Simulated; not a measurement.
# MnGe2O6, PBE +U: a self-consistent calculation at fixed positions

Program: an electronic-structure code (development build), plane waves with its own PAW datasets. The cell is a known structure type with other elements put in, then strained and with its atoms displaced. It was generated, and needn't be a real material.

## Input

Lengths are in Å, energies in eV and positions fractional. Keys for the starting density, mixing and convergence are left out.

```yaml
crystal:
  lattice:
    - [4.989804, -0.07118, -0.051273]
    - [-2.556541, 4.170477, 0.009938]
    - [-0.045918, -0.016234, 4.390711]
  atoms:
    - { symbol: Mn, position: [0.011498, 0.014358, 0.031382], spin: 4.5 }
    - { symbol: Ge, position: [0.341999, 0.714731, 0.472125] }
    - { symbol: Ge, position: [0.672389, 0.329789, 0.483207] }
    - { symbol: O, position: [0.390092, 0.986161, 0.276201] }
    - { symbol: O, position: [0.021493, 0.389955, 0.241899] }
    - { symbol: O, position: [0.672068, 0.666211, 0.287918] }
    - { symbol: O, position: [0.062337, 0.658945, 0.729548] }
    - { symbol: O, position: [0.639144, 0.009103, 0.732838] }
    - { symbol: O, position: [0.328857, 0.342796, 0.739366] }
kpoints:
  mp_grid: { grid: [4, 4, 4], shift: [0.0, 0.5, 0.0] }
magnetization:
  spin_polarized: true
scf:
  occupations: { method: fermi_dirac }
hamiltonian:
  pseudopotentials: { kind: paw }
  xc: pbe
  hubbard:
    projectors: atomic
    sites: [{ species: Mn, l: d, u_eff: 4.57 }]
    double_counting: amf
basis:
  ecutwfc: 420
```

## Result

- Free energy: -15888.6498 eV per cell, -1765.4055 eV per atom (its zero depends on the PAW datasets)
- Energy extrapolated to zero smearing: -15888.5892 eV per cell
- Valence electrons: 79
- k-points at the start of the run: 32
- Spin: collinear
- Total spin moment of the cell: about 0.9 μB

Electrons near each atom are the smooth valence density's integral over a sphere (radii in Å: Mn 1.40, Ge 1.40, O 0.95). The spheres may overlap, only waves up to 11 Å⁻¹ are summed, and the values aren't ionic charges. The spin moments are the program's own, from other spheres that don't overlap.

| Atom | Electrons | Spin moment, μB |
|---|---|---|
| Mn 1 | 14.20 | 0.01 |
| Ge 2 | 16.51 | 0.00 |
| Ge 3 | 14.60 | 0.00 |
| O 4 | 6.19 | 0.02 |
| O 5 | 5.74 | 0.12 |
| O 6 | 5.74 | 0.07 |
| O 7 | 5.74 | 0.20 |
| O 8 | 5.77 | 0.11 |
| O 9 | 5.58 | 0.27 |

Eigenvalues of the Hubbard occupation matrices (spin up; spin down):

- Mn 1 3d: 0.08 0.21 0.44 0.99 1.00; 0.09 0.20 0.47 0.98 0.99

Long-wave Fourier components of the smooth valence density, as its integral over the cell times exp(-iG·r), in electrons:

| h k l | d, Å | Re | Im |
|---|---|---|---|
| 0 0 1 | 4.390 | -13.8 | -5.31 |
| 1 -1 0 | 4.327 | -7.29 | 0.91 |
| 1 0 0 | 4.216 | -1.67 | -2.35 |
| 0 1 0 | 4.133 | 2.24 | 1.39 |
| 1 -1 -1 | 3.103 | 22.1 | 2.19 |
| 1 0 -1 | 3.074 | 18.9 | -1.20 |
| 1 -1 1 | 3.060 | 21.7 | 1.72 |
| 0 1 -1 | 3.021 | 14.0 | -2.78 |
| 1 0 1 | 3.008 | 22.6 | -2.05 |
| 0 1 1 | 2.998 | 18.1 | -3.43 |
| 2 -1 0 | 2.494 | 17.3 | 2.65 |
| 1 -2 0 | 2.442 | 13.9 | 5.13 |
| 1 1 0 | 2.383 | 12.2 | -2.37 |
| 0 0 2 | 2.195 | 3.10 | 1.50 |

This state isn't known to be the ground state.
